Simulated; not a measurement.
# CrS2Li, HSE06: a self-consistent calculation at fixed positions

Program: an electronic-structure code (development build), plane waves with its own PAW datasets. The cell is strained, with displaced atoms. It was generated, and needn't be a real material.

## Input

Lengths are in Å, energies in eV and positions fractional. Keys for the starting density, mixing and convergence are left out.

```yaml
crystal:
  lattice:
    - [1.671389, 2.908883, 0.006458]
    - [-1.691017, 2.920215, 0.02428]
    - [-0.031044, 0.030912, 5.926345]
  atoms:
    - { symbol: Cr, position: [0.995434, 0.988097, 0.005438], spin: 3.0 }
    - { symbol: S, position: [0.318859, 0.304654, 0.207741], spin: 0.0 }
    - { symbol: S, position: [0.657917, 0.615088, 0.764761], spin: 0.0 }
    - { symbol: Li, position: [0.135851, 0.955569, 0.481981], spin: 0.0 }
kpoints:
  mp_grid: { grid: [6, 6, 3], shift: [0, 0, 0] }
magnetization:
  spin_polarized: true
scf:
  occupations: { method: fermi_dirac }
hamiltonian:
  pseudopotentials: { kind: paw }
  xc: hse06
basis:
  ecutwfc: 420
```

## Result

- Free energy: -5391.0270 eV per cell, -1347.7568 eV per atom (its zero depends on the PAW datasets)
- Energy extrapolated to zero smearing: -5391.0270 eV per cell
- Valence electrons: 29
- k-points at the start of the run: 56
- Spin: collinear
- Total spin moment of the cell: about 3.0 μB

Electrons near each atom are the smooth valence density's integral over a sphere (radii in Å: Cr 1.40, S 1.32, Li 1.40). The spheres may overlap, only waves up to 11 Å⁻¹ are summed, and the values aren't ionic charges. The spin moments are the program's own, from other spheres that don't overlap.

| Atom | Electrons | Spin moment, μB |
|---|---|---|
| Cr 1 | 13.71 | 2.64 |
| S 2 | 5.68 | -0.03 |
| S 3 | 5.53 | -0.03 |
| Li 4 | 3.04 | 0.00 |

Long-wave Fourier components of the smooth valence density, as the integral over the cell of the density times exp(-iG·r), in electrons:

| h k l | d, Å | Re | Im |
|---|---|---|---|
| 0 0 1 | 5.926 | 11.6 | -0.52 |
| 0 0 2 | 2.963 | 6.18 | -1.07 |
| 0 1 0 | 2.921 | 8.14 | 0.46 |
| 1 1 0 | 2.914 | 8.45 | -0.80 |
| 1 0 0 | 2.904 | 7.88 | -1.34 |
| 0 1 1 | 2.635 | 3.33 | -1.61 |
| 1 1 1 | 2.626 | 9.93 | 2.69 |
| 1 0 -1 | 2.612 | 10.6 | 1.95 |
| 0 1 -1 | 2.605 | 9.55 | 1.11 |
| 1 1 -1 | 2.604 | 3.31 | 1.32 |
| 1 0 1 | 2.604 | 3.42 | 0.51 |
| 0 1 2 | 2.095 | 8.67 | 0.95 |
| 1 1 2 | 2.089 | 9.63 | 0.36 |
| 1 0 -2 | 2.078 | 8.99 | -0.80 |

This state isn't known to be the ground state. A hybrid can settle in a wrong state on a partly filled d or f shell, so these values are doubtful.
